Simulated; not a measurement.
# Co2O4, PBE +U: a self-consistent calculation at fixed positions

Program: an electronic-structure code (development build), plane waves with its own PAW datasets. The cell is a known structure type with other elements put in, at an estimated volume. It was generated, and needn't be a real material.

## Input

Lengths are in Å, energies in eV and positions fractional. Keys for the starting density, mixing and convergence are left out.

```yaml
crystal:
  lattice:
    - [4.47038626, 0.0, 0.0]
    - [0.0, 4.47038626, 0.0]
    - [0.0, 0.0, 2.93861591]
  atoms:
    - { symbol: Co, position: [0.0, 0.0, 0.0], spin: 3.5 }
    - { symbol: Co, position: [0.5, 0.5, 0.5], spin: -3.5 }
    - { symbol: O, position: [0.304, 0.304, 0.0] }
    - { symbol: O, position: [0.696, 0.696, 0.0] }
    - { symbol: O, position: [0.804, 0.196, 0.5] }
    - { symbol: O, position: [0.196, 0.804, 0.5] }
  symmetry: { detect: false, time_reversal: true }
kpoints:
  mp_grid: { grid: [4, 4, 6], shift: [0.5, 0.5, 0.0] }
magnetization:
  spin_polarized: true
scf:
  occupations: { method: gaussian, width: 0.0124 }
hamiltonian:
  pseudopotentials: { kind: paw }
  xc: pbe
  hubbard:
    projectors: all-electron-ortho-atomic
    sites: [{ species: Co, l: d, u_eff: 3.7 }]
basis:
  ecutwfc: 420
```

## Result

- Free energy: -12512.1433 eV per cell, -2085.3572 eV per atom (its zero depends on the PAW datasets)
- Energy extrapolated to zero smearing: -12512.1430 eV per cell
- Valence electrons: 58
- k-points at the start of the run: 48
- Spin: collinear
- Total spin moment of the cell: about -2.0 μB

Electrons near each atom are the smooth valence density's integral over a sphere (radii in Å: Co 1.39, O 0.95). The spheres may overlap, only waves up to 11 Å⁻¹ are summed, and the values aren't ionic charges. The spin moments are the program's own, from other spheres that don't overlap.

| Atom | Electrons | Spin moment, μB |
|---|---|---|
| Co 1 | 17.56 | -0.30 |
| Co 2 | 17.56 | -0.30 |
| O 3 | 5.57 | -0.31 |
| O 4 | 5.57 | -0.31 |
| O 5 | 5.57 | -0.31 |
| O 6 | 5.57 | -0.31 |

Long-wave Fourier components of the smooth valence density, as the integral over the cell of the density times exp(-iG·r), in electrons:

| h k l | d, Å | Re | Im |
|---|---|---|---|
| 1 1 0 | 3.161 | 27.3 | 0.00 |
| 1 -1 0 | 3.161 | 27.3 | 0.00 |
| 0 1 1 | 2.456 | 17.1 | 0.00 |
| 0 1 -1 | 2.456 | 17.1 | 0.00 |
| 1 0 1 | 2.456 | 17.1 | 0.00 |
| 1 0 -1 | 2.456 | 17.1 | 0.00 |
| 0 2 0 | 2.235 | 10.2 | 0.00 |
| 2 0 0 | 2.235 | 10.2 | 0.00 |
| 1 1 1 | 2.152 | -11.6 | 0.00 |
| 1 1 -1 | 2.152 | -11.6 | 0.00 |
| 1 -1 1 | 2.152 | 11.6 | 0.00 |
| 1 -1 -1 | 2.152 | 11.6 | 0.00 |
| 1 2 0 | 1.999 | 7.06 | 0.00 |
| 1 -2 0 | 1.999 | -7.06 | 0.00 |

This state isn't known to be the ground state.
